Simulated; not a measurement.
# Sb4As2S3, PBE with spin-orbit coupling: a self-consistent calculation at fixed positions

Program: an electronic-structure code (development build), plane waves with its own PAW datasets. The cell is a crystal's, with a point defect. It was generated, and needn't be a real material.

## Input

Lengths are in Å, energies in eV and positions fractional. Keys for the starting density, mixing and convergence are left out.

```yaml
crystal:
  lattice:
    - [0.018832, 3.926706, 0.00499]
    - [5.321328, -1.937785, -0.054509]
    - [0.071963, 1.948889, -11.062614]
  atoms:
    - { symbol: Sb, position: [0.956016, 0.743109, 0.818242] }
    - { symbol: Sb, position: [0.021979, 0.255878, 0.179849] }
    - { symbol: Sb, position: [0.759165, 0.180469, 0.603763] }
    - { symbol: Sb, position: [0.184925, 0.817674, 0.393899] }
    - { symbol: As, position: [0.402423, 0.728188, 0.968027] }
    - { symbol: As, position: [0.710968, 0.253924, 0.004142] }
    - { symbol: S, position: [0.224854, 0.166161, 0.754826] }
    - { symbol: S, position: [0.784445, 0.812004, 0.26228] }
    - { symbol: S, position: [0.509706, 0.682549, 0.581735] }
kpoints:
  mp_grid: { grid: [5, 4, 2], shift: [0.0, 0.0, 0.0] }
magnetization:
  noncollinear: true
  spin_orbit: true
scf:
  occupations: { method: fermi_dirac, width: 0.0247 }
hamiltonian:
  pseudopotentials: { kind: paw_fr }
  xc: pbe
total_charge: 1
basis:
  ecutwfc: 420
```

## Result

- Free energy: -38372.9059 eV per cell, -4263.6562 eV per atom (its zero depends on the PAW datasets)
- Energy extrapolated to zero smearing: -38372.9019 eV per cell
- Valence electrons: 107
- k-points at the start of the run: 22
- Spin: spinor wavefunctions, with every site's spin moment under 0.01 μB

Electrons near each atom are the smooth valence density's integral over a sphere (radii in Å: Sb 1.40, As 1.40, S 1.32). The spheres may overlap, only waves up to 11 Å⁻¹ are summed, and the values aren't ionic charges.

| Atom | Electrons |
|---|---|
| Sb 1 | 13.16 |
| Sb 2 | 12.98 |
| Sb 3 | 12.86 |
| Sb 4 | 13.00 |
| As 5 | 13.93 |
| As 6 | 13.82 |
| S 7 | 5.37 |
| S 8 | 5.41 |
| S 9 | 5.12 |

Long-wave Fourier components of the smooth valence density, as its integral over the cell times exp(-iG·r), in electrons:

| h k l | d, Å | Re | Im |
|---|---|---|---|
| 0 0 1 | 11.064 | 12.9 | 5.19 |
| 0 0 2 | 5.532 | 8.44 | 1.31 |
| 0 1 0 | 5.330 | 9.19 | 4.56 |
| 0 1 1 | 4.831 | -14.0 | -5.17 |
| 0 1 -1 | 4.773 | -3.20 | -3.58 |
| 0 1 2 | 3.868 | -39.8 | 0.99 |
| 0 1 -2 | 3.809 | 33.9 | -0.81 |
| 0 0 3 | 3.688 | 9.19 | 8.60 |
| 1 0 1 | 3.647 | -11.6 | -2.10 |
| 1 0 0 | 3.644 | 10.4 | 6.71 |
| 1 -1 0 | 3.628 | -20.1 | 6.79 |
| 1 -1 1 | 3.619 | 5.32 | 6.15 |
| 1 0 2 | 3.308 | -6.81 | 6.60 |
| 1 0 -1 | 3.301 | 3.19 | 9.19 |

This state isn't known to be the ground state.
